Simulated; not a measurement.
# O2Cs2Cu2, PBE: a self-consistent calculation at fixed positions

Program: an electronic-structure code (development build), plane waves with its own PAW datasets. The cell matches entry 1536681 of the Crystallography Open Database, at 1.008 times its volume per atom.

## Input

Lengths are in Å, energies in eV and positions fractional. Keys for the starting density, mixing and convergence are left out.

```yaml
crystal:
  lattice:
    - [-5.099946, 0.0, 0.0]
    - [0.0, 0.0, 5.915176]
    - [0.0, 5.133037, 2.957588]
  atoms:
    - { symbol: O, position: [0.75, 0.1337, 0.7342] }
    - { symbol: O, position: [0.25, 0.8679, 0.2658] }
    - { symbol: Cs, position: [0.75, 0.6725, 0.655] }
    - { symbol: Cs, position: [0.25, 0.3275, 0.345] }
    - { symbol: Cu, position: [0.0, 0.0062, 0.0] }
    - { symbol: Cu, position: [0.5, 0.0062, 0.0] }
kpoints:
  mp_grid: { grid: [4, 4, 4], shift: [0.5, 0.0, 0.0] }
magnetization:
  spin_polarized: false
scf:
  occupations: { method: fermi_dirac }
  lower_state_search: "off"
hamiltonian:
  pseudopotentials: { kind: paw }
  xc: pbe
basis:
  ecutwfc: 420
```

## Result

- Free energy: -25727.4927 eV per cell, -4287.9155 eV per atom (its zero depends on the PAW datasets)
- Energy extrapolated to zero smearing: -25727.4926 eV per cell
- Valence electrons: 68
- k-points at the start of the run: 14
- Spin: not polarised

Electrons near each atom are the smooth valence density's integral over a sphere (radii in Å: O 0.95, Cs 1.40, Cu 1.40). The spheres may overlap, only waves up to 11 Å⁻¹ are summed, and the values aren't ionic charges.

| Atom | Electrons |
|---|---|
| O 1 | 5.61 |
| O 2 | 5.61 |
| Cs 3 | 6.71 |
| Cs 4 | 6.71 |
| Cu 5 | 19.04 |
| Cu 6 | 19.04 |

Long-wave Fourier components of the smooth valence density, as the integral over the cell of the density times exp(-iG·r), in electrons:

| h k l | d, Å | Re | Im |
|---|---|---|---|
| 0 0 1 | 5.133 | 26.4 | 0.00 |
| 0 1 0 | 5.125 | 36.3 | -1.38 |
| 0 1 1 | 5.125 | 36.3 | -1.38 |
| 1 0 1 | 3.618 | -16.9 | 0.00 |
| 1 0 -1 | 3.618 | 16.9 | 0.00 |
| 1 1 0 | 3.615 | 0.13 | -0.03 |
| 1 1 1 | 3.615 | -0.13 | 0.03 |
| 1 -1 0 | 3.615 | -0.13 | -0.03 |
| 1 -1 -1 | 3.615 | 0.13 | 0.03 |
| 0 1 2 | 2.962 | 27.4 | -1.09 |
| 0 1 -1 | 2.962 | 27.4 | -1.09 |
| 0 2 1 | 2.958 | 43.3 | -2.34 |
| 0 0 2 | 2.567 | 17.6 | 0.00 |
| 0 2 0 | 2.563 | 23.6 | -2.07 |

This state isn't known to be the ground state.
